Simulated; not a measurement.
# Sc4Sn2Ni4, PBE: a self-consistent calculation at fixed positions

Program: an electronic-structure code (development build), plane waves with its own PAW datasets. The cell is strained, with displaced atoms. It was generated, and needn't be a real material.

## Input

Lengths are in Å, energies in eV and positions fractional. Keys for the starting density, mixing and convergence are left out.

```yaml
crystal:
  lattice:
    - [7.088042, 0.016472, -0.00938]
    - [0.016472, 6.975817, -0.017935]
    - [-0.00447, -0.008547, 3.367314]
  atoms:
    - { symbol: Sc, position: [0.161999, 0.663933, 0.516772] }
    - { symbol: Sc, position: [0.333711, 0.165572, 0.499653] }
    - { symbol: Sc, position: [0.837958, 0.331851, 0.502575] }
    - { symbol: Sc, position: [0.672344, 0.823322, 0.485519] }
    - { symbol: Sn, position: [0.999036, 0.001746, 0.006206] }
    - { symbol: Sn, position: [0.495664, 0.500915, 0.989726] }
    - { symbol: Ni, position: [0.379063, 0.876295, 0.001058] }
    - { symbol: Ni, position: [0.119136, 0.387339, 0.985617] }
    - { symbol: Ni, position: [0.620803, 0.12412, 0.986584] }
    - { symbol: Ni, position: [0.876885, 0.633231, 0.013209] }
kpoints:
  mp_grid: { grid: [3, 3, 5], shift: [0.5, 0.5, 0.5] }
magnetization:
  spin_polarized: false
scf:
  occupations: { method: gaussian, width: 0.2003 }
  lower_state_search: "off"
hamiltonian:
  pseudopotentials: { kind: paw }
  xc: pbe
basis:
  ecutwfc: 420
```

## Result

- Free energy: -43956.6569 eV per cell, -4395.6657 eV per atom (its zero depends on the PAW datasets)
- Energy extrapolated to zero smearing: -43956.6010 eV per cell
- Valence electrons: 144
- k-points at the start of the run: 23
- Spin: not polarised

Electrons near each atom are the smooth valence density's integral over a sphere (radii in Å: Sc 1.40, Sn 1.40, Ni 1.38). The spheres may overlap, only waves up to 11 Å⁻¹ are summed, and the values aren't ionic charges.

| Atom | Electrons |
|---|---|
| Sc 1 | 9.76 |
| Sc 2 | 9.69 |
| Sc 3 | 9.69 |
| Sc 4 | 9.72 |
| Sn 5 | 12.39 |
| Sn 6 | 12.38 |
| Ni 7 | 17.76 |
| Ni 8 | 17.81 |
| Ni 9 | 17.75 |
| Ni 10 | 17.84 |

Long-wave Fourier components of the smooth valence density, as its integral over the cell times exp(-iG·r), in electrons:

| h k l | d, Å | Re | Im |
|---|---|---|---|
| 1 0 0 | 7.088 | 0.74 | 0.22 |
| 0 1 0 | 6.976 | -0.64 | 1.68 |
| 1 1 0 | 4.983 | -20.2 | 1.71 |
| 1 -1 0 | 4.960 | -19.2 | 0.13 |
| 2 0 0 | 3.544 | 7.54 | 0.94 |
| 0 2 0 | 3.488 | 4.79 | -1.14 |
| 0 0 1 | 3.367 | 47.6 | 1.66 |
| 2 1 0 | 3.166 | -19.3 | 0.56 |
| 2 -1 0 | 3.154 | 18.7 | 2.46 |
| 1 2 0 | 3.135 | 19.3 | -3.31 |
| 1 -2 0 | 3.124 | -18.5 | -4.13 |
| 1 0 -1 | 3.045 | -2.37 | 0.77 |
| 0 1 -1 | 3.038 | -2.22 | 2.11 |
| 1 0 1 | 3.038 | 1.23 | -0.94 |

This state isn't known to be the ground state.
